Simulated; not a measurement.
# Li8Cr3Cl16, r2SCAN: a self-consistent calculation at fixed positions

Program: an electronic-structure code (development build), plane waves with its own PAW datasets. The cell is a crystal's, with a point defect. It was generated, and needn't be a real material.

## Input

Lengths are in Å, energies in eV and positions fractional. Keys for the starting density, mixing and convergence are left out.

```yaml
crystal:
  lattice:
    - [-3.943873, -3.940014, 5.173975]
    - [10.929396, -4.001718, 5.391612]
    - [-3.344104, 3.76064, 5.027404]
  atoms:
    - { symbol: Li, position: [0.799001, 0.032362, 0.788092] }
    - { symbol: Li, position: [0.232771, 0.538874, 0.854429] }
    - { symbol: Li, position: [0.696752, 0.496423, 0.229313] }
    - { symbol: Li, position: [0.16378, 0.973819, 0.195069] }
    - { symbol: Li, position: [0.231405, 0.250805, 0.517549] }
    - { symbol: Li, position: [0.768115, 0.748085, 0.478298] }
    - { symbol: Li, position: [0.502023, 0.01085, 0.486594] }
    - { symbol: Li, position: [0.015713, 0.483709, 0.453327] }
    - { symbol: Cr, position: [0.744544, 0.265439, 0.507807] }
    - { symbol: Cr, position: [0.252077, 0.757913, 0.558232] }
    - { symbol: Cr, position: [0.709285, 0.754069, 0.01558] }
    - { symbol: Cl, position: [0.156752, 0.140049, 0.724739] }
    - { symbol: Cl, position: [0.664482, 0.65436, 0.715564] }
    - { symbol: Cl, position: [0.619757, 0.133661, 0.285391] }
    - { symbol: Cl, position: [0.13177, 0.605437, 0.272465] }
    - { symbol: Cl, position: [0.369404, 0.373987, 0.23437] }
    - { symbol: Cl, position: [0.891524, 0.864371, 0.279716] }
    - { symbol: Cl, position: [0.912181, 0.389506, 0.713084] }
    - { symbol: Cl, position: [0.356466, 0.862829, 0.727892] }
    - { symbol: Cl, position: [0.171772, 0.132928, 0.225111] }
    - { symbol: Cl, position: [0.646071, 0.63606, 0.253421] }
    - { symbol: Cl, position: [0.870128, 0.377694, 0.27248] }
    - { symbol: Cl, position: [0.356073, 0.886341, 0.276113] }
    - { symbol: Cl, position: [0.372305, 0.368741, 0.770228] }
    - { symbol: Cl, position: [0.855653, 0.855984, 0.766848] }
    - { symbol: Cl, position: [0.581021, 0.131533, 0.757239] }
    - { symbol: Cl, position: [0.147866, 0.62734, 0.697099] }
kpoints:
  mp_grid: { grid: [3, 2, 3], shift: [0.5, 0.5, 0.0] }
magnetization:
  spin_polarized: false
scf:
  occupations: { method: fermi_dirac, width: 0.0898 }
  lower_state_search: "off"
hamiltonian:
  pseudopotentials: { kind: paw }
  xc: r2scan
total_charge: -1
basis:
  ecutwfc: 500
```

## Result

- Free energy: -29153.6540 eV per cell, -1079.7650 eV per atom (its zero depends on the PAW datasets)
- Energy extrapolated to zero smearing: -29153.4125 eV per cell
- Valence electrons: 179
- k-points at the start of the run: 9
- Spin: not polarised

Electrons near each atom are the smooth valence density's integral over a sphere (radii in Å: Li 1.40, Cr 1.40, Cl 1.28). The spheres may overlap, only waves up to 11 Å⁻¹ are summed, and the values aren't ionic charges.

| Atom | Electrons |
|---|---|
| Li 1 | 2.77 |
| Li 2 | 3.03 |
| Li 3 | 3.73 |
| Li 4 | 3.30 |
| Li 5 | 2.82 |
| Li 6 | 3.10 |
| Li 7 | 2.72 |
| Li 8 | 3.08 |
| Cr 9 | 12.68 |
| Cr 10 | 13.55 |
| Cr 11 | 12.94 |
| Cl 12 | 6.25 |
| Cl 13 | 6.30 |
| Cl 14 | 6.23 |
| Cl 15 | 6.25 |
| Cl 16 | 6.20 |
| Cl 17 | 6.25 |
| Cl 18 | 6.24 |
| Cl 19 | 6.44 |
| Cl 20 | 6.26 |
| Cl 21 | 6.39 |
| Cl 22 | 6.30 |
| Cl 23 | 6.24 |
| Cl 24 | 6.21 |
| Cl 25 | 6.31 |
| Cl 26 | 6.24 |
| Cl 27 | 6.39 |

Long-wave Fourier components of the smooth valence density, as its integral over the cell times exp(-iG·r), in electrons:

| h k l | d, Å | Re | Im |
|---|---|---|---|
| 0 1 0 | 12.222 | -1.98 | 13.8 |
| 1 0 0 | 6.715 | -2.34 | 6.86 |
| 1 1 0 | 6.290 | -3.84 | -2.38 |
| 0 1 -1 | 6.226 | 5.14 | 8.57 |
| 1 0 1 | 6.157 | 1.44 | 8.72 |
| 0 2 0 | 6.111 | -33.7 | 3.32 |
| 0 0 1 | 6.050 | -26.3 | 1.90 |
| 1 -1 1 | 5.928 | 32.4 | -0.87 |
| 1 -1 0 | 5.550 | -10.5 | -3.37 |
| 0 2 -1 | 5.152 | 11.5 | 8.47 |
| 1 1 1 | 5.150 | -31.0 | 3.98 |
| 1 2 0 | 4.893 | 4.52 | -9.59 |
| 0 1 1 | 4.867 | -1.45 | 11.4 |
| 1 -2 1 | 4.772 | -6.17 | -7.29 |

This state isn't known to be the ground state.
